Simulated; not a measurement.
# Rh6Cd2, r2SCAN: a self-consistent calculation at fixed positions

Program: an electronic-structure code (development build), plane waves with its own PAW datasets. The cell is a known structure type with other elements put in, then strained and with its atoms displaced. It was generated, and needn't be a real material.

## Input

Lengths are in Å, energies in eV and positions fractional. Keys for the starting density, mixing and convergence are left out.

```yaml
crystal:
  lattice:
    - [-0.055312, -0.124736, 6.197401]
    - [4.733365, -3.483591, 3.125285]
    - [4.89374, 3.63196, -3.214359]
  atoms:
    - { symbol: Rh, position: [0.554805, 0.973693, 0.596262] }
    - { symbol: Rh, position: [0.932979, 0.018283, 0.48605] }
    - { symbol: Rh, position: [0.501996, 0.507314, 0.040297] }
    - { symbol: Rh, position: [0.952022, 0.49428, 0.95972] }
    - { symbol: Cd, position: [0.475792, 0.948131, 0.018468] }
    - { symbol: Rh, position: [0.448167, 0.57523, 0.502146] }
    - { symbol: Rh, position: [0.994778, 0.542076, 0.477406] }
    - { symbol: Cd, position: [0.933969, 0.062768, 0.955064] }
kpoints:
  mp_grid: { grid: [4, 3, 3], shift: [0.5, 0.0, 0.5] }
magnetization:
  spin_polarized: false
scf:
  occupations: { method: fermi_dirac }
  lower_state_search: "off"
hamiltonian:
  pseudopotentials: { kind: paw }
  xc: r2scan
basis:
  ecutwfc: 500
```

## Result

- Free energy: -55015.1688 eV per cell, -6876.8961 eV per atom (its zero depends on the PAW datasets)
- Energy extrapolated to zero smearing: -55014.8038 eV per cell
- Valence electrons: 142
- k-points at the start of the run: 18
- Spin: not polarised

Electrons near each atom are the smooth valence density's integral over a sphere (radii in Å: Rh 1.40, Cd 1.40). The spheres may overlap, only waves up to 11 Å⁻¹ are summed, and the values aren't ionic charges.

| Atom | Electrons |
|---|---|
| Rh 1 | 15.75 |
| Rh 2 | 15.68 |
| Rh 3 | 15.70 |
| Rh 4 | 15.72 |
| Cd 5 | 18.55 |
| Rh 6 | 15.67 |
| Rh 7 | 15.67 |
| Cd 8 | 18.58 |

Long-wave Fourier components of the smooth valence density, as its integral over the cell times exp(-iG·r), in electrons:

| h k l | d, Å | Re | Im |
|---|---|---|---|
| 0 0 1 | 5.734 | 6.71 | 8.14 |
| 0 1 0 | 5.574 | 5.17 | 10.3 |
| 1 0 -1 | 5.249 | 0.43 | 0.34 |
| 1 1 0 | 5.167 | 2.50 | -5.07 |
| 0 1 1 | 4.811 | 5.84 | -0.14 |
| 1 1 -1 | 4.729 | 0.35 | -12.7 |
| 1 0 0 | 4.544 | -1.51 | 14.8 |
| 0 1 -1 | 3.492 | 2.75 | -18.8 |
| 1 0 -2 | 3.430 | 6.24 | -28.9 |
| 1 2 0 | 3.317 | 3.18 | -6.48 |
| 1 1 1 | 3.315 | -0.72 | -22.7 |
| 1 -1 -1 | 3.292 | 2.18 | 0.63 |
| 2 1 -1 | 3.096 | 4.08 | -3.72 |
| 1 1 -2 | 2.977 | 6.83 | -13.0 |

This state isn't known to be the ground state.
